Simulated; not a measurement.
# Sn2Y2Au2, a composed functional: a self-consistent calculation at fixed positions

Program: an electronic-structure code (development build), plane waves with its own PAW datasets. The cell is disordered. It was generated, and needn't be a real material.

## Input

Lengths are in Å, energies in eV and positions fractional. Keys for the starting density, mixing and convergence are left out.

```yaml
crystal:
  lattice:
    - [4.973188, -0.220113, -0.852414]
    - [0.456057, 5.424929, -0.401402]
    - [-0.366323, 0.253366, 5.312588]
  atoms:
    - { symbol: Sn, position: [0.031459, 0.474415, 0.190568] }
    - { symbol: Sn, position: [0.192509, 0.839264, 0.538286] }
    - { symbol: "Y", position: [0.911279, 0.970667, 0.964676] }
    - { symbol: "Y", position: [0.454025, 0.4351, 0.89611] }
    - { symbol: Au, position: [0.879979, 0.383094, 0.610259] }
    - { symbol: Au, position: [0.63718, 0.773817, 0.348454] }
kpoints:
  mp_grid: { grid: [4, 4, 4], shift: [0.5, 0.5, 0.0] }
magnetization:
  spin_polarized: false
scf:
  occupations: { method: gaussian, width: 0.1227 }
  lower_state_search: "off"
hamiltonian:
  pseudopotentials: { kind: paw }
  xc:
    exchange: { pbe: { weight: 1.0, kappa: 0.882, mu: 0.1218 } }
    correlation: { pbe: { weight: 1.0, beta: 0.0391 } }
basis:
  ecutwfc: 420
```

## Result

- Free energy: -45524.1989 eV per cell, -7587.3665 eV per atom (its zero depends on the PAW datasets)
- Energy extrapolated to zero smearing: -45524.1856 eV per cell
- Valence electrons: 88
- k-points at the start of the run: 32
- Spin: not polarised

Electrons near each atom are the smooth valence density's integral over a sphere (radii in Å: Sn 1.40, Y 1.40, Au 1.40). The spheres may overlap, only waves up to 11 Å⁻¹ are summed, and the values aren't ionic charges.

| Atom | Electrons |
|---|---|
| Sn 1 | 12.62 |
| Sn 2 | 12.47 |
| Y 3 | 8.97 |
| Y 4 | 8.97 |
| Au 5 | 18.01 |
| Au 6 | 17.98 |

Long-wave Fourier components of the smooth valence density, as the integral over the cell of the density times exp(-iG·r), in electrons:

| h k l | d, Å | Re | Im |
|---|---|---|---|
| 0 1 0 | 5.450 | -14.4 | 11.3 |
| 0 0 1 | 5.177 | -13.9 | -3.95 |
| 1 0 0 | 4.901 | 15.2 | 12.0 |
| 1 0 -1 | 4.073 | -5.38 | -6.77 |
| 0 1 -1 | 3.792 | -15.4 | -9.73 |
| 1 1 0 | 3.729 | -3.10 | -14.1 |
| 0 1 1 | 3.716 | 14.5 | -10.4 |
| 1 -1 0 | 3.565 | -7.08 | 7.31 |
| 1 1 -1 | 3.349 | 2.89 | 0.03 |
| 1 0 1 | 3.201 | 1.25 | -0.08 |
| 1 -1 -1 | 3.182 | 4.24 | 7.73 |
| 1 1 1 | 2.781 | 2.70 | 37.7 |
| 1 -1 1 | 2.740 | 24.5 | 0.09 |
| 0 2 0 | 2.725 | 2.18 | 27.9 |

This state isn't known to be the ground state.
